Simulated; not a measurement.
# Al4O6, r2SCAN: a self-consistent calculation at fixed positions

Program: an electronic-structure code (development build), plane waves with its own PAW datasets. The cell matches entry 2101055 of the Crystallography Open Database, at 1.008 times its volume per atom.

## Input

Lengths are in Å, energies in eV and positions fractional. Keys for the starting density, mixing and convergence are left out.

```yaml
crystal:
  lattice:
    - [2.38351803, 1.37612318, 4.33919608]
    - [-2.38351803, 1.37612318, 4.33919608]
    - [0.0, -2.75224637, 4.33919608]
  atoms:
    - { symbol: Al, position: [0.35227, 0.35227, 0.35227] }
    - { symbol: Al, position: [0.14773, 0.14773, 0.14773] }
    - { symbol: Al, position: [0.64773, 0.64773, 0.64773] }
    - { symbol: Al, position: [0.85227, 0.85227, 0.85227] }
    - { symbol: O, position: [0.944, 0.556, 0.25] }
    - { symbol: O, position: [0.25, 0.944, 0.556] }
    - { symbol: O, position: [0.556, 0.25, 0.944] }
    - { symbol: O, position: [0.056, 0.444, 0.75] }
    - { symbol: O, position: [0.75, 0.056, 0.444] }
    - { symbol: O, position: [0.444, 0.75, 0.056] }
kpoints:
  mp_grid: { grid: [5, 5, 5], shift: [0.0, 0.0, 0.0] }
magnetization:
  spin_polarized: false
scf:
  occupations: { method: fermi_dirac }
  lower_state_search: "off"
hamiltonian:
  pseudopotentials: { kind: paw }
  xc: r2scan
basis:
  ecutwfc: 500
```

## Result

- Free energy: -5590.6241 eV per cell, -559.0624 eV per atom (its zero depends on the PAW datasets)
- Energy extrapolated to zero smearing: -5590.6241 eV per cell
- Valence electrons: 48
- k-points at the start of the run: 19
- Spin: not polarised

Electrons near each atom are the smooth valence density's integral over a sphere (radii in Å: Al 1.40, O 0.95). The spheres may overlap, only waves up to 11 Å⁻¹ are summed, and the values aren't ionic charges.

| Atom | Electrons |
|---|---|
| Al 1 | 3.85 |
| Al 2 | 3.85 |
| Al 3 | 3.85 |
| Al 4 | 3.85 |
| O 5 | 5.95 |
| O 6 | 5.95 |
| O 7 | 5.95 |
| O 8 | 5.95 |
| O 9 | 5.95 |
| O 10 | 5.95 |

Long-wave Fourier components of the smooth valence density, as its integral over the cell times exp(-iG·r), in electrons:

| h k l | d, Å | Re | Im |
|---|---|---|---|
| 1 0 1 | 3.486 | -3.89 | 0.00 |
| 1 1 0 | 3.486 | -3.89 | 0.00 |
| 0 1 1 | 3.486 | -3.89 | 0.00 |
| 2 1 1 | 2.556 | 2.00 | 0.00 |
| 1 2 1 | 2.556 | 2.00 | 0.00 |
| 1 1 2 | 2.556 | 2.00 | 0.00 |
| 0 1 -1 | 2.384 | -10.8 | 0.00 |
| 1 0 -1 | 2.384 | -10.8 | 0.00 |
| 1 -1 0 | 2.384 | -10.8 | 0.00 |
| 2 2 2 | 2.170 | -20.7 | 0.00 |
| 2 0 1 | 2.089 | 16.7 | 0.00 |
| 2 1 0 | 2.089 | -16.7 | 0.00 |
| 0 1 2 | 2.089 | 16.7 | 0.00 |
| 0 2 1 | 2.089 | -16.7 | 0.00 |

This state isn't known to be the ground state.
